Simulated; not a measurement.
# Zn6Sc2, PBE: a self-consistent calculation at fixed positions

Program: an electronic-structure code (development build), plane waves with its own PAW datasets. The cell is a known structure type with other elements put in, at an estimated volume. It was generated, and needn't be a real material.

## Input

Lengths are in Å, energies in eV and positions fractional. Keys for the starting density, mixing and convergence are left out.

```yaml
crystal:
  lattice:
    - [5.522413, 0.0, 0.0]
    - [-2.761207, 4.782554, 0.0]
    - [0.0, 0.0, 4.129021]
  atoms:
    - { symbol: Zn, position: [0.833, 0.666, 0.25] }
    - { symbol: Zn, position: [0.167, 0.833, 0.75] }
    - { symbol: Zn, position: [0.334, 0.167, 0.25] }
    - { symbol: Zn, position: [0.167, 0.334, 0.75] }
    - { symbol: Zn, position: [0.833, 0.167, 0.25] }
    - { symbol: Zn, position: [0.666, 0.833, 0.75] }
    - { symbol: Sc, position: [0.3333, 0.6667, 0.25] }
    - { symbol: Sc, position: [0.6666, 0.3333, 0.75] }
kpoints:
  mp_grid: { grid: [4, 4, 4], shift: [0.0, 0.0, 0.0] }
magnetization:
  spin_polarized: false
scf:
  occupations: { method: fermi_dirac }
  lower_state_search: "off"
hamiltonian:
  pseudopotentials: { kind: paw }
  xc: pbe
basis:
  ecutwfc: 420
```

## Result

- Free energy: -24186.7154 eV per cell, -3023.3394 eV per atom (its zero depends on the PAW datasets)
- Energy extrapolated to zero smearing: -24186.6594 eV per cell
- Valence electrons: 94
- k-points at the start of the run: 21
- Spin: not polarised

Electrons near each atom are the smooth valence density's integral over a sphere (radii in Å: Zn 1.40, Sc 1.40). The spheres may overlap, only waves up to 11 Å⁻¹ are summed, and the values aren't ionic charges.

| Atom | Electrons |
|---|---|
| Zn 1 | 11.71 |
| Zn 2 | 11.71 |
| Zn 3 | 11.71 |
| Zn 4 | 11.71 |
| Zn 5 | 11.71 |
| Zn 6 | 11.71 |
| Sc 7 | 10.04 |
| Sc 8 | 10.04 |

Long-wave Fourier components of the smooth valence density, as its integral over the cell times exp(-iG·r), in electrons:

| h k l | d, Å | Re | Im |
|---|---|---|---|
| 0 1 0 | 4.783 | 1.45 | 0.00 |
| 1 -1 0 | 4.783 | 1.44 | 0.00 |
| 1 0 0 | 4.783 | 1.44 | 0.00 |
| 0 1 1 | 3.125 | -3.60 | 0.00 |
| 0 1 -1 | 3.125 | 3.60 | 0.00 |
| 1 0 1 | 3.125 | 3.60 | 0.00 |
| 1 0 -1 | 3.125 | -3.60 | 0.00 |
| 1 -1 1 | 3.125 | -3.60 | 0.00 |
| 1 -1 -1 | 3.125 | 3.60 | 0.00 |
| 1 1 0 | 2.761 | -4.37 | 0.00 |
| 1 -2 0 | 2.761 | -4.37 | 0.00 |
| 2 -1 0 | 2.761 | -4.37 | 0.01 |
| 0 2 0 | 2.391 | -26.9 | 0.00 |
| 2 -2 0 | 2.391 | -26.9 | 0.00 |

This state isn't known to be the ground state.
